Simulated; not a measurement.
# F6CdPt, r2SCAN: a self-consistent calculation at fixed positions

Program: an electronic-structure code (development build), plane waves with its own PAW datasets. The cell is a slab in vacuum. It was generated, and needn't be a real material.

## Input

Lengths are in Å, energies in eV and positions fractional. Keys for the starting density, mixing and convergence are left out.

```yaml
crystal:
  lattice:
    - [5.212414, 0.0, 0.0]
    - [-2.813405, 4.980642, 0.0]
    - [0.0, 0.0, 15.82015]
  atoms:
    - { symbol: F, position: [0.470866, 0.139223, 0.068837] }
    - { symbol: F, position: [0.983108, 0.074641, 0.150372] }
    - { symbol: F, position: [0.469392, 0.949955, 0.239028] }
    - { symbol: F, position: [0.636343, 0.747876, 0.018313] }
    - { symbol: F, position: [0.592094, 0.602647, 0.205772] }
    - { symbol: F, position: [0.125297, 0.696964, 0.111658] }
    - { symbol: Cd, position: [0.793178, 0.328988, 0.178552] }
    - { symbol: Pt, position: [0.05254, 0.953669, 0.047132] }
kpoints:
  mp_grid: { grid: [4, 4, 1], shift: [0.5, 0.0, 0.0] }
magnetization:
  spin_polarized: false
scf:
  occupations: { method: gaussian, width: 0.0967 }
  lower_state_search: "off"
hamiltonian:
  pseudopotentials: { kind: paw }
  xc: r2scan
basis:
  ecutwfc: 500
```

## Result

- Free energy: -25654.0693 eV per cell, -3206.7587 eV per atom (its zero depends on the PAW datasets)
- Energy extrapolated to zero smearing: -25654.0453 eV per cell
- Valence electrons: 80
- k-points at the start of the run: 8
- Spin: not polarised

Electrons near each atom are the smooth valence density's integral over a sphere (radii in Å: F 0.96, Cd 1.40, Pt 1.40). The spheres may overlap, only waves up to 11 Å⁻¹ are summed, and the values aren't ionic charges.

| Atom | Electrons |
|---|---|
| F 1 | 6.74 |
| F 2 | 6.72 |
| F 3 | 6.55 |
| F 4 | 6.67 |
| F 5 | 6.54 |
| F 6 | 6.67 |
| Cd 7 | 18.47 |
| Pt 8 | 17.12 |

Long-wave Fourier components of the smooth valence density, as its integral over the cell times exp(-iG·r), in electrons:

| h k l | d, Å | Re | Im |
|---|---|---|---|
| 0 0 1 | 15.820 | 50.2 | -50.3 |
| 0 0 2 | 7.910 | -0.60 | -48.0 |
| 0 0 3 | 5.273 | -15.1 | -12.9 |
| 0 1 0 | 4.981 | 14.4 | 0.16 |
| 0 1 1 | 4.751 | 7.97 | 0.56 |
| 0 1 -1 | 4.751 | 19.6 | 6.67 |
| 1 -1 0 | 4.696 | -3.09 | -11.4 |
| 1 0 0 | 4.538 | 5.74 | 13.4 |
| 1 -1 1 | 4.502 | 0.62 | 1.11 |
| 1 -1 -1 | 4.502 | 11.3 | -21.3 |
| 1 0 1 | 4.362 | 21.8 | 3.13 |
| 1 0 -1 | 4.362 | -3.12 | 5.15 |
| 0 1 2 | 4.215 | 8.42 | 5.84 |
| 0 1 -2 | 4.215 | 19.6 | 17.1 |

This state isn't known to be the ground state.
